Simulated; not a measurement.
# LaBAl2Ru2, LDA: a self-consistent calculation at fixed positions

Program: an electronic-structure code (development build), plane waves with its own PAW datasets. The cell is strained, with displaced atoms. It was generated, and needn't be a real material.

## Input

Lengths are in Å, energies in eV and positions fractional. Keys for the starting density, mixing and convergence are left out.

```yaml
crystal:
  lattice:
    - [4.254427, 0.014528, 0.019444]
    - [0.014528, 4.278143, 0.034306]
    - [0.026144, 0.046127, 5.699663]
  atoms:
    - { symbol: La, position: [0.999732, 0.001892, 0.521187] }
    - { symbol: B, position: [0.995489, 0.006436, 0.01426] }
    - { symbol: Al, position: [0.503664, 0.509235, 0.240169] }
    - { symbol: Al, position: [0.500207, 0.505954, 0.752109] }
    - { symbol: Ru, position: [0.987873, 0.511139, 0.005358] }
    - { symbol: Ru, position: [0.491196, 0.987901, 0.003068] }
kpoints:
  mp_grid: { grid: [4, 4, 3], shift: [0.5, 0.5, 0.5] }
magnetization:
  spin_polarized: true
  magnetic_field: 3.62
scf:
  occupations: { method: fermi_dirac }
hamiltonian:
  pseudopotentials: { kind: paw }
  xc: lda
basis:
  ecutwfc: 420
```

## Result

- Free energy: -18771.6028 eV per cell, -3128.6005 eV per atom (its zero depends on the PAW datasets)
- Energy extrapolated to zero smearing: -18771.5628 eV per cell
- Valence electrons: 52
- k-points at the start of the run: 24
- Spin: collinear, with every site's spin moment under 0.01 μB

Electrons near each atom are the smooth valence density's integral over a sphere (radii in Å: La 1.40, B 1.15, Al 1.40, Ru 1.40). The spheres may overlap, only waves up to 11 Å⁻¹ are summed, and the values aren't ionic charges.

| Atom | Electrons |
|---|---|
| La 1 | 8.20 |
| B 2 | 3.02 |
| Al 3 | 2.43 |
| Al 4 | 2.36 |
| Ru 5 | 15.43 |
| Ru 6 | 15.43 |

Long-wave Fourier components of the smooth valence density, as its integral over the cell times exp(-iG·r), in electrons:

| h k l | d, Å | Re | Im |
|---|---|---|---|
| 0 0 1 | 5.699 | 22.2 | 0.13 |
| 0 1 0 | 4.278 | 5.69 | 1.80 |
| 1 0 0 | 4.254 | 5.66 | 0.37 |
| 0 1 1 | 3.448 | -3.29 | 2.27 |
| 1 0 1 | 3.424 | -3.30 | 0.62 |
| 0 1 -1 | 3.395 | -3.33 | 0.92 |
| 1 0 -1 | 3.394 | -3.33 | -0.08 |
| 1 1 0 | 3.027 | -12.9 | -1.51 |
| 1 -1 0 | 3.006 | -12.9 | -1.03 |
| 0 0 2 | 2.849 | 22.1 | -2.18 |
| 1 1 1 | 2.693 | -19.4 | -0.41 |
| 1 -1 -1 | 2.664 | -19.0 | -1.82 |
| 1 -1 1 | 2.654 | -19.0 | -0.27 |
| 1 1 -1 | 2.654 | -18.9 | -1.95 |

This state isn't known to be the ground state.
